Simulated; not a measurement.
# TiBe15S16, PBEsol +U: a self-consistent calculation at fixed positions

Program: an electronic-structure code (development build), plane waves with its own PAW datasets. The cell is a crystal's, with a point defect. It was generated, and needn't be a real material.

## Input

Lengths are in Å, energies in eV and positions fractional. Keys for the starting density, mixing and convergence are left out.

```yaml
crystal:
  lattice:
    - [-4.89035892, 4.89035892, 4.89035892]
    - [4.89035892, -4.89035892, 4.89035892]
    - [4.89035892, 4.89035892, -4.89035892]
  atoms:
    - { symbol: Ti, position: [0.0, 0.0, 0.0], spin: 2.0 }
    - { symbol: Be, position: [0.0, 0.25, 0.75] }
    - { symbol: Be, position: [0.0, 0.5, 0.5] }
    - { symbol: Be, position: [0.0, 0.75, 0.25] }
    - { symbol: Be, position: [0.25, 0.0, 0.75] }
    - { symbol: Be, position: [0.25, 0.25, 0.5] }
    - { symbol: Be, position: [0.25, 0.5, 0.25] }
    - { symbol: Be, position: [0.25, 0.75, 0.0] }
    - { symbol: Be, position: [0.5, 0.0, 0.5] }
    - { symbol: Be, position: [0.5, 0.25, 0.25] }
    - { symbol: Be, position: [0.5, 0.5, 0.0] }
    - { symbol: Be, position: [0.5, 0.75, 0.75] }
    - { symbol: Be, position: [0.75, 0.0, 0.25] }
    - { symbol: Be, position: [0.75, 0.25, 0.0] }
    - { symbol: Be, position: [0.75, 0.5, 0.75] }
    - { symbol: Be, position: [0.75, 0.75, 0.5] }
    - { symbol: S, position: [0.25, 0.25, 0.25] }
    - { symbol: S, position: [0.25, 0.5, 0.0] }
    - { symbol: S, position: [0.25, 0.75, 0.75] }
    - { symbol: S, position: [0.25, 0.0, 0.5] }
    - { symbol: S, position: [0.5, 0.25, 0.0] }
    - { symbol: S, position: [0.5, 0.5, 0.75] }
    - { symbol: S, position: [0.5, 0.75, 0.5] }
    - { symbol: S, position: [0.5, 0.0, 0.25] }
    - { symbol: S, position: [0.75, 0.25, 0.75] }
    - { symbol: S, position: [0.75, 0.5, 0.5] }
    - { symbol: S, position: [0.75, 0.75, 0.25] }
    - { symbol: S, position: [0.75, 0.0, 0.0] }
    - { symbol: S, position: [0.0, 0.25, 0.5] }
    - { symbol: S, position: [0.0, 0.5, 0.25] }
    - { symbol: S, position: [0.0, 0.75, 0.0] }
    - { symbol: S, position: [0.0, 0.0, 0.75] }
kpoints:
  mp_grid: { grid: [3, 3, 3], shift: [0.0, 0.0, 0.0] }
magnetization:
  spin_polarized: true
scf:
  occupations: { method: fermi_dirac }
hamiltonian:
  pseudopotentials: { kind: paw }
  xc: pbesol
  hubbard:
    projectors: all-electron-ortho-atomic
    sites: [{ species: Ti, l: d, u_eff: 2.8 }]
basis:
  ecutwfc: 420
```

## Result

- Free energy: -18017.1199 eV per cell, -563.0350 eV per atom (its zero depends on the PAW datasets)
- Energy extrapolated to zero smearing: -18017.1176 eV per cell
- Valence electrons: 138
- k-points at the start of the run: 4
- Spin: collinear
- Total spin moment of the cell: about 2.0 μB

Electrons near each atom are the smooth valence density's integral over a sphere (radii in Å: Ti 1.40, Be 1.31, S 1.32). The spheres may overlap, only waves up to 11 Å⁻¹ are summed, and the values aren't ionic charges. The spin moments are the program's own, from other spheres that don't overlap.

| Atom | Electrons | Spin moment, μB |
|---|---|---|
| Ti 1 | 12.15 | 1.06 |
| Be 2 | 2.33 | 0.01 |
| Be 3 | 2.33 | 0.00 |
| Be 4 | 2.33 | 0.01 |
| Be 5 | 2.33 | 0.01 |
| Be 6 | 2.33 | 0.01 |
| Be 7 | 2.33 | 0.01 |
| Be 8 | 2.33 | 0.01 |
| Be 9 | 2.33 | 0.00 |
| Be 10 | 2.33 | 0.01 |
| Be 11 | 2.33 | 0.00 |
| Be 12 | 2.33 | 0.01 |
| Be 13 | 2.33 | 0.01 |
| Be 14 | 2.33 | 0.01 |
| Be 15 | 2.33 | 0.01 |
| Be 16 | 2.33 | 0.01 |
| S 17 | 5.72 | 0.00 |
| S 18 | 5.54 | 0.00 |
| S 19 | 5.54 | 0.00 |
| S 20 | 5.54 | 0.00 |
| S 21 | 5.54 | 0.00 |
| S 22 | 5.54 | 0.00 |
| S 23 | 5.54 | 0.00 |
| S 24 | 5.54 | 0.00 |
| S 25 | 5.54 | 0.00 |
| S 26 | 5.54 | 0.00 |
| S 27 | 5.54 | 0.00 |
| S 28 | 5.72 | 0.00 |
| S 29 | 5.54 | 0.00 |
| S 30 | 5.54 | 0.00 |
| S 31 | 5.72 | 0.00 |
| S 32 | 5.72 | 0.00 |

Eigenvalues of the Hubbard occupation matrices (spin up; spin down):

- Ti 1 3d: 0.22 0.22 0.22 0.88 0.88; 0.07 0.07 0.19 0.19 0.19

Long-wave Fourier components of the smooth valence density, as its integral over the cell times exp(-iG·r), in electrons:

| h k l | d, Å | Re | Im |
|---|---|---|---|
| 0 0 1 | 6.916 | 9.19 | 0.00 |
| 0 1 0 | 6.916 | 9.19 | 0.00 |
| 0 1 -1 | 6.916 | 9.19 | 0.00 |
| 1 0 0 | 6.916 | 9.19 | 0.00 |
| 1 0 -1 | 6.916 | 9.19 | 0.00 |
| 1 -1 0 | 6.916 | 9.19 | 0.00 |
| 1 1 -1 | 4.890 | 8.50 | 0.00 |
| 1 -1 1 | 4.890 | 8.50 | 0.00 |
| 1 -1 -1 | 4.890 | 8.50 | 0.00 |
| 0 1 1 | 3.993 | 7.96 | 0.06 |
| 0 1 -2 | 3.993 | 7.96 | 0.06 |
| 1 0 1 | 3.993 | 7.96 | 0.06 |
| 1 0 -2 | 3.993 | 7.96 | 0.06 |
| 1 -2 0 | 3.993 | 7.96 | 0.06 |

This state isn't known to be the ground state.
